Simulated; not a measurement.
# KNdS2, r2SCAN: a self-consistent calculation at fixed positions

Program: an electronic-structure code (development build), plane waves with its own PAW datasets. The cell is a slab in vacuum. It was generated, and needn't be a real material.

## Input

Lengths are in Å, energies in eV and positions fractional. Keys for the starting density, mixing and convergence are left out.

```yaml
crystal:
  lattice:
    - [4.200221, 0.0, 0.0]
    - [-0.025943, -8.80996, 0.0]
    - [0.0, 0.0, 13.183346]
  atoms:
    - { symbol: K, position: [0.751698, 0.13152, 0.12143] }
    - { symbol: Nd, position: [0.70882, 0.614005, 0.098937] }
    - { symbol: S, position: [0.276867, 0.370917, 0.090651] }
    - { symbol: S, position: [0.254481, 0.822006, 0.144785] }
kpoints:
  mp_grid: { grid: [4, 2, 1], shift: [0.0, 0.0, 0.0] }
magnetization:
  spin_polarized: false
scf:
  occupations: { method: fermi_dirac }
  lower_state_search: standard
hamiltonian:
  pseudopotentials: { kind: paw }
  xc: r2scan
basis:
  ecutwfc: 500
```

## Result

- Free energy: -10702.0928 eV per cell, -2675.5232 eV per atom (its zero depends on the PAW datasets)
- Energy extrapolated to zero smearing: -10701.9034 eV per cell
- Valence electrons: 35
- k-points at the start of the run: 6
- Spin: not polarised

Electrons near each atom are the smooth valence density's integral over a sphere (radii in Å: K 1.40, Nd 1.40, S 1.32). The spheres may overlap, only waves up to 11 Å⁻¹ are summed, and the values aren't ionic charges.

| Atom | Electrons |
|---|---|
| K 1 | 7.83 |
| Nd 2 | 11.38 |
| S 3 | 5.26 |
| S 4 | 5.26 |

Long-wave Fourier components of the smooth valence density, as the integral over the cell of the density times exp(-iG·r), in electrons:

| h k l | d, Å | Re | Im |
|---|---|---|---|
| 0 0 1 | 13.183 | 25.5 | -21.5 |
| 0 1 0 | 8.810 | -5.22 | 3.06 |
| 0 1 1 | 7.325 | -2.75 | 3.34 |
| 0 1 -1 | 7.325 | -7.47 | 0.04 |
| 0 0 2 | 6.592 | 4.95 | -28.5 |
| 0 1 2 | 5.278 | -1.92 | 2.97 |
| 0 1 -2 | 5.278 | -6.56 | -4.30 |
| 0 2 0 | 4.405 | -2.20 | -7.68 |
| 0 0 3 | 4.394 | -11.6 | -20.1 |
| 1 0 0 | 4.200 | -3.08 | 6.45 |
| 0 2 1 | 4.178 | -5.80 | -4.34 |
| 0 2 -1 | 4.178 | 3.56 | -7.99 |
| 1 0 1 | 4.002 | 1.40 | 7.09 |
| 1 0 -1 | 4.002 | -6.22 | 3.66 |

This state isn't known to be the ground state. Spin polarisation was switched off, and a magnetic state may lie much lower.
